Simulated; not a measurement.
# O8I2Cs2, r2SCAN: a self-consistent calculation at fixed positions

Program: an electronic-structure code (development build), plane waves with its own PAW datasets. The cell is a known structure type with other elements put in, at an estimated volume. It was generated, and needn't be a real material.

## Input

Lengths are in Å, energies in eV and positions fractional. Keys for the starting density, mixing and convergence are left out.

```yaml
crystal:
  lattice:
    - [0.0, 6.010601, 0.0]
    - [6.010601, 0.0, 0.0]
    - [3.005301, 3.005301, -7.745011]
  atoms:
    - { symbol: O, position: [0.6692, 0.4387, 0.123] }
    - { symbol: O, position: [0.1887, 0.4578, 0.623] }
    - { symbol: O, position: [0.2078, 0.4383, 0.123] }
    - { symbol: O, position: [0.1883, 0.9192, 0.623] }
    - { symbol: O, position: [0.0808, 0.8113, 0.377] }
    - { symbol: O, position: [0.5613, 0.7922, 0.877] }
    - { symbol: O, position: [0.5422, 0.8117, 0.377] }
    - { symbol: O, position: [0.5617, 0.3308, 0.877] }
    - { symbol: I, position: [0.5, 0.5, 0.0] }
    - { symbol: I, position: [0.25, 0.75, 0.5] }
    - { symbol: Cs, position: [0.0, 0.0, 0.0] }
    - { symbol: Cs, position: [0.75, 0.25, 0.5] }
kpoints:
  mp_grid: { grid: [3, 3, 3], shift: [0.0, 0.0, 0.0] }
magnetization:
  spin_polarized: false
scf:
  occupations: { method: fermi_dirac }
  lower_state_search: "off"
hamiltonian:
  pseudopotentials: { kind: paw }
  xc: r2scan
basis:
  ecutwfc: 500
```

## Result

- Free energy: -30962.8588 eV per cell, -2580.2382 eV per atom (its zero depends on the PAW datasets)
- Energy extrapolated to zero smearing: -30962.8588 eV per cell
- Valence electrons: 100
- k-points at the start of the run: 6
- Spin: not polarised

Electrons near each atom are the smooth valence density's integral over a sphere (radii in Å: O 0.95, I 1.40, Cs 1.40). The spheres may overlap, only waves up to 11 Å⁻¹ are summed, and the values aren't ionic charges.

| Atom | Electrons |
|---|---|
| O 1 | 5.87 |
| O 2 | 5.87 |
| O 3 | 5.87 |
| O 4 | 5.87 |
| O 5 | 5.87 |
| O 6 | 5.87 |
| O 7 | 5.87 |
| O 8 | 5.87 |
| I 9 | 18.00 |
| I 10 | 18.00 |
| Cs 11 | 6.67 |
| Cs 12 | 6.67 |

Long-wave Fourier components of the smooth valence density, as the integral over the cell of the density times exp(-iG·r), in electrons:

| h k l | d, Å | Re | Im |
|---|---|---|---|
| 0 1 0 | 5.604 | -15.5 | 15.5 |
| 1 0 1 | 5.604 | -15.5 | 15.5 |
| 0 1 1 | 5.604 | -15.5 | -15.5 |
| 1 0 0 | 5.604 | -15.5 | -15.5 |
| 0 1 2 | 3.917 | -20.1 | 20.1 |
| 0 1 -1 | 3.917 | -20.1 | -20.1 |
| 1 0 2 | 3.917 | -20.1 | -20.1 |
| 1 0 -1 | 3.917 | -20.1 | 20.1 |
| 0 0 2 | 3.873 | 33.2 | 0.00 |
| 1 1 2 | 3.726 | 34.7 | 0.00 |
| 1 -1 1 | 3.726 | 34.7 | 0.00 |
| 1 -1 -1 | 3.726 | 34.7 | 0.00 |
| 1 1 0 | 3.726 | 34.7 | 0.00 |
| 0 2 1 | 3.005 | 25.9 | 0.00 |

This state isn't known to be the ground state.
